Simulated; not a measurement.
# Cd2P8, PBE: a self-consistent calculation at fixed positions

Program: an electronic-structure code (development build), plane waves with its own PAW datasets. The cell is strained, with displaced atoms. It was generated, and needn't be a real material.

## Input

Lengths are in Å, energies in eV and positions fractional. Keys for the starting density, mixing and convergence are left out.

```yaml
crystal:
  lattice:
    - [5.360491, 0.122182, -0.060141]
    - [0.120327, 5.189973, -0.020636]
    - [1.195726, -0.000822, 7.781485]
  atoms:
    - { symbol: Cd, position: [0.996493, 0.004478, 0.000357] }
    - { symbol: Cd, position: [0.993673, 0.482084, 0.501164] }
    - { symbol: P, position: [0.261164, 0.289191, 0.748448] }
    - { symbol: P, position: [0.7198, 0.804235, 0.746877] }
    - { symbol: P, position: [0.745616, 0.712145, 0.249037] }
    - { symbol: P, position: [0.26398, 0.208362, 0.2509] }
    - { symbol: P, position: [0.3946, 0.890555, 0.40762] }
    - { symbol: P, position: [0.601944, 0.419307, 0.099403] }
    - { symbol: P, position: [0.585265, 0.110021, 0.595559] }
    - { symbol: P, position: [0.431419, 0.604521, 0.884729] }
kpoints:
  mp_grid: { grid: [4, 4, 3], shift: [0.5, 0.5, 0.5] }
magnetization:
  spin_polarized: false
scf:
  occupations: { method: fermi_dirac }
  lower_state_search: "off"
hamiltonian:
  pseudopotentials: { kind: paw }
  xc: pbe
basis:
  ecutwfc: 420
```

## Result

- Free energy: -22554.7044 eV per cell, -2255.4704 eV per atom (its zero depends on the PAW datasets)
- Energy extrapolated to zero smearing: -22554.6986 eV per cell
- Valence electrons: 80
- k-points at the start of the run: 24
- Spin: not polarised

Electrons near each atom are the smooth valence density's integral over a sphere (radii in Å: Cd 1.40, P 1.39). The spheres may overlap, only waves up to 11 Å⁻¹ are summed, and the values aren't ionic charges.

| Atom | Electrons |
|---|---|
| Cd 1 | 18.61 |
| Cd 2 | 18.67 |
| P 3 | 4.68 |
| P 4 | 4.84 |
| P 5 | 4.65 |
| P 6 | 4.55 |
| P 7 | 4.69 |
| P 8 | 4.71 |
| P 9 | 4.88 |
| P 10 | 4.86 |

Long-wave Fourier components of the smooth valence density, as its integral over the cell times exp(-iG·r), in electrons:

| h k l | d, Å | Re | Im |
|---|---|---|---|
| 0 0 1 | 7.794 | -0.54 | 0.51 |
| 1 0 0 | 5.303 | 21.3 | 1.28 |
| 0 1 0 | 5.186 | 0.06 | -2.05 |
| 1 0 1 | 4.704 | 0.21 | -0.44 |
| 0 1 -1 | 4.332 | 24.6 | 1.52 |
| 0 1 1 | 4.303 | 24.8 | 1.60 |
| 1 0 -1 | 4.123 | 0.06 | 1.35 |
| 0 0 2 | 3.897 | 23.4 | -0.38 |
| 1 1 0 | 3.797 | -6.39 | -3.37 |
| 1 -1 0 | 3.624 | 6.49 | 1.79 |
| 1 1 1 | 3.550 | 29.8 | 1.40 |
| 1 -1 1 | 3.421 | 29.1 | -0.42 |
| 1 0 2 | 3.376 | 32.1 | 0.66 |
| 1 1 -1 | 3.292 | 36.6 | 1.66 |

This state isn't known to be the ground state.
